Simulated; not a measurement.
# F8V2As2, a composed functional: a self-consistent calculation at fixed positions

Program: an electronic-structure code (development build), plane waves with its own PAW datasets. The cell is a known structure type with other elements put in, at an estimated volume. It was generated, and needn't be a real material.

## Input

Lengths are in Å, energies in eV and positions fractional. Keys for the starting density, mixing and convergence are left out.

```yaml
crystal:
  lattice:
    - [-3.65363523, 3.65363523, 3.23326013]
    - [3.65363523, -3.65363523, 3.23326013]
    - [3.65363523, 3.65363523, -3.23326013]
  atoms:
    - { symbol: F, position: [0.54, 0.35, 0.19] }
    - { symbol: F, position: [0.1, 0.41, 0.31] }
    - { symbol: F, position: [0.16, 0.35, 0.81] }
    - { symbol: F, position: [0.1, 0.79, 0.69] }
    - { symbol: F, position: [0.21, 0.9, 0.31] }
    - { symbol: F, position: [0.65, 0.46, 0.81] }
    - { symbol: F, position: [0.59, 0.9, 0.69] }
    - { symbol: F, position: [0.65, 0.84, 0.19] }
    - { symbol: V, position: [0.5, 0.5, 0.0] }
    - { symbol: V, position: [0.25, 0.75, 0.5] }
    - { symbol: As, position: [0.0, 0.0, 0.0] }
    - { symbol: As, position: [0.75, 0.25, 0.5] }
kpoints:
  mp_grid: { grid: [4, 4, 4], shift: [0.0, 0.0, 0.0] }
magnetization:
  spin_polarized: false
scf:
  occupations: { method: fermi_dirac, width: 0.0744 }
  lower_state_search: "off"
hamiltonian:
  pseudopotentials: { kind: paw }
  xc: { exchange: rpbe, correlation: pbe }
basis:
  ecutwfc: 420
```

## Result

- Free energy: -22033.4365 eV per cell, -1836.1197 eV per atom (its zero depends on the PAW datasets)
- Energy extrapolated to zero smearing: -22033.2625 eV per cell
- Valence electrons: 112
- k-points at the start of the run: 13
- Spin: not polarised

Electrons near each atom are the smooth valence density's integral over a sphere (radii in Å: F 0.96, V 1.40, As 1.40). The spheres may overlap, only waves up to 11 Å⁻¹ are summed, and the values aren't ionic charges.

| Atom | Electrons |
|---|---|
| F 1 | 6.79 |
| F 2 | 6.79 |
| F 3 | 6.79 |
| F 4 | 6.79 |
| F 5 | 6.79 |
| F 6 | 6.79 |
| F 7 | 6.79 |
| F 8 | 6.79 |
| V 9 | 15.11 |
| V 10 | 15.11 |
| As 11 | 13.63 |
| As 12 | 13.63 |

Long-wave Fourier components of the smooth valence density, as its integral over the cell times exp(-iG·r), in electrons:

| h k l | d, Å | Re | Im |
|---|---|---|---|
| 1 0 0 | 4.843 | -1.66 | -1.66 |
| 0 1 0 | 4.843 | -1.66 | 1.66 |
| 0 1 -1 | 4.843 | -1.66 | -1.66 |
| 1 0 -1 | 4.843 | -1.66 | 1.66 |
| 1 -1 1 | 3.654 | 47.4 | 0.00 |
| 1 -1 -1 | 3.654 | 47.4 | 0.00 |
| 0 1 1 | 2.917 | -5.59 | -5.59 |
| 0 1 -2 | 2.917 | -5.59 | 5.59 |
| 1 0 1 | 2.917 | -5.59 | 5.59 |
| 1 0 -2 | 2.917 | -5.59 | -5.59 |
| 1 -2 0 | 2.917 | -5.59 | 5.59 |
| 1 -2 1 | 2.917 | -5.59 | -5.59 |
| 2 -1 0 | 2.917 | -5.59 | 5.59 |
| 2 -1 -1 | 2.917 | -5.59 | -5.59 |

This state isn't known to be the ground state.
